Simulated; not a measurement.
# AsSr, PBE: a self-consistent calculation at fixed positions

Program: an electronic-structure code (development build), plane waves with its own PAW datasets. The system is an isolated atom, molecule or cluster in a periodic box.

## Input

Lengths are in Å, energies in eV and positions fractional. Keys for the starting density, mixing and convergence are left out.

```yaml
crystal:
  lattice:
    - [11.275099, 0.0, 0.0]
    - [0.0, 11.303204, 0.0]
    - [0.0, 0.0, 8.959555]
  atoms:
    - { symbol: As, position: [0.517988, 0.56005, 0.125537] }
    - { symbol: Sr, position: [0.662593, 0.815069, 0.407442] }
kpoints:
  mp_grid: { grid: [1, 1, 1], shift: [0.0, 0.0, 0.0] }
magnetization:
  spin_polarized: false
scf:
  occupations: { method: fermi_dirac }
  lower_state_search: "off"
hamiltonian:
  pseudopotentials: { kind: paw }
  xc: pbe
basis:
  ecutwfc: 420
```

## Result

- Free energy: -8395.6916 eV per cell, -4197.8458 eV per atom (its zero depends on the PAW datasets)
- Energy extrapolated to zero smearing: -8395.4950 eV per cell
- Valence electrons: 25
- k-points at the start of the run: 1
- Spin: not polarised

Electrons near each atom are the smooth valence density's integral over a sphere (radii in Å: As 1.40, Sr 1.40). The spheres may overlap, only waves up to 11 Å⁻¹ are summed, and the values aren't ionic charges.

| Atom | Electrons |
|---|---|
| As 1 | 13.52 |
| Sr 2 | 7.85 |

Long-wave Fourier components of the smooth valence density, as its integral over the cell times exp(-iG·r), in electrons:

| h k l | d, Å | Re | Im |
|---|---|---|---|
| 0 1 0 | 11.303 | -10.2 | 13.6 |
| 1 0 0 | 11.275 | -19.3 | 9.27 |
| 0 0 1 | 8.960 | 3.09 | -15.0 |
| 1 1 0 | 7.983 | 4.35 | -7.93 |
| 1 -1 0 | 7.983 | 18.5 | 10.5 |
| 0 1 1 | 7.021 | -4.00 | 5.06 |
| 0 1 -1 | 7.021 | -19.5 | -9.92 |
| 1 0 1 | 7.015 | -1.38 | 7.61 |
| 1 0 -1 | 7.015 | -11.1 | -16.7 |
| 1 1 1 | 5.960 | 9.29 | -7.97 |
| 1 1 -1 | 5.960 | 19.6 | 0.68 |
| 1 -1 1 | 5.960 | 11.4 | -14.3 |
| 1 -1 -1 | 5.960 | -0.40 | 8.95 |
| 0 2 0 | 5.652 | 4.56 | -3.77 |

This state isn't known to be the ground state.
